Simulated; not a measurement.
# Ta2S4Sn2, a composed functional: a self-consistent calculation at fixed positions

Program: an electronic-structure code (development build), plane waves with its own PAW datasets. The cell is strained, with displaced atoms. It was generated, and needn't be a real material.

## Input

Lengths are in Å, energies in eV and positions fractional. Keys for the starting density, mixing and convergence are left out.

```yaml
crystal:
  lattice:
    - [1.663678, 2.875907, 0.008501]
    - [-1.650571, 2.86834, 0.01741]
    - [-0.047005, 0.078925, 17.528863]
  atoms:
    - { symbol: Ta, position: [0.359018, 0.30402, 0.25348] }
    - { symbol: Ta, position: [0.661431, 0.665565, 0.744889] }
    - { symbol: S, position: [0.018294, 0.998289, 0.156099] }
    - { symbol: S, position: [0.987929, 0.011813, 0.663983] }
    - { symbol: S, position: [0.99697, 0.992936, 0.342929] }
    - { symbol: S, position: [0.003727, 0.009174, 0.841381] }
    - { symbol: Sn, position: [0.004123, 0.008931, 0.998835] }
    - { symbol: Sn, position: [0.017307, 0.973808, 0.503009] }
kpoints:
  mp_grid: { grid: [6, 6, 1], shift: [0.5, 0.5, 0.0] }
magnetization:
  spin_polarized: false
scf:
  occupations: { method: gaussian, width: 0.0233 }
  lower_state_search: "off"
hamiltonian:
  pseudopotentials: { kind: paw }
  xc:
    exchange: { pbe: { weight: 1.0, kappa: 1.211, mu: 0.203 } }
    correlation: lda
basis:
  ecutwfc: 420
```

## Result

- Free energy: -35822.2175 eV per cell, -4477.7772 eV per atom (its zero depends on the PAW datasets)
- Energy extrapolated to zero smearing: -35822.2171 eV per cell
- Valence electrons: 78
- k-points at the start of the run: 18
- Spin: not polarised

Electrons near each atom are the smooth valence density's integral over a sphere (radii in Å: Ta 1.40, S 1.32, Sn 1.40). The spheres may overlap, only waves up to 11 Å⁻¹ are summed, and the values aren't ionic charges.

| Atom | Electrons |
|---|---|
| Ta 1 | 11.26 |
| Ta 2 | 11.43 |
| S 3 | 5.49 |
| S 4 | 5.74 |
| S 5 | 5.60 |
| S 6 | 5.51 |
| Sn 7 | 12.13 |
| Sn 8 | 12.13 |

Long-wave Fourier components of the smooth valence density, as the integral over the cell of the density times exp(-iG·r), in electrons:

| h k l | d, Å | Re | Im |
|---|---|---|---|
| 0 0 1 | 17.528 | -0.48 | 0.54 |
| 0 0 2 | 8.764 | -6.88 | -0.40 |
| 0 0 3 | 5.843 | 1.74 | 0.08 |
| 0 0 4 | 4.382 | 28.4 | 0.15 |
| 0 0 5 | 3.506 | -2.70 | 1.49 |
| 0 0 6 | 2.921 | 13.4 | -1.38 |
| 1 0 0 | 2.876 | 18.2 | -0.66 |
| 1 1 0 | 2.872 | 19.3 | -0.72 |
| 0 1 0 | 2.865 | 20.0 | 0.16 |
| 1 0 -1 | 2.838 | 10.5 | -0.67 |
| 1 0 1 | 2.838 | -9.91 | 1.19 |
| 1 1 1 | 2.838 | 10.9 | -0.71 |
| 0 1 1 | 2.832 | -10.3 | -2.54 |
| 1 1 -1 | 2.830 | -10.5 | -1.95 |

This state isn't known to be the ground state.
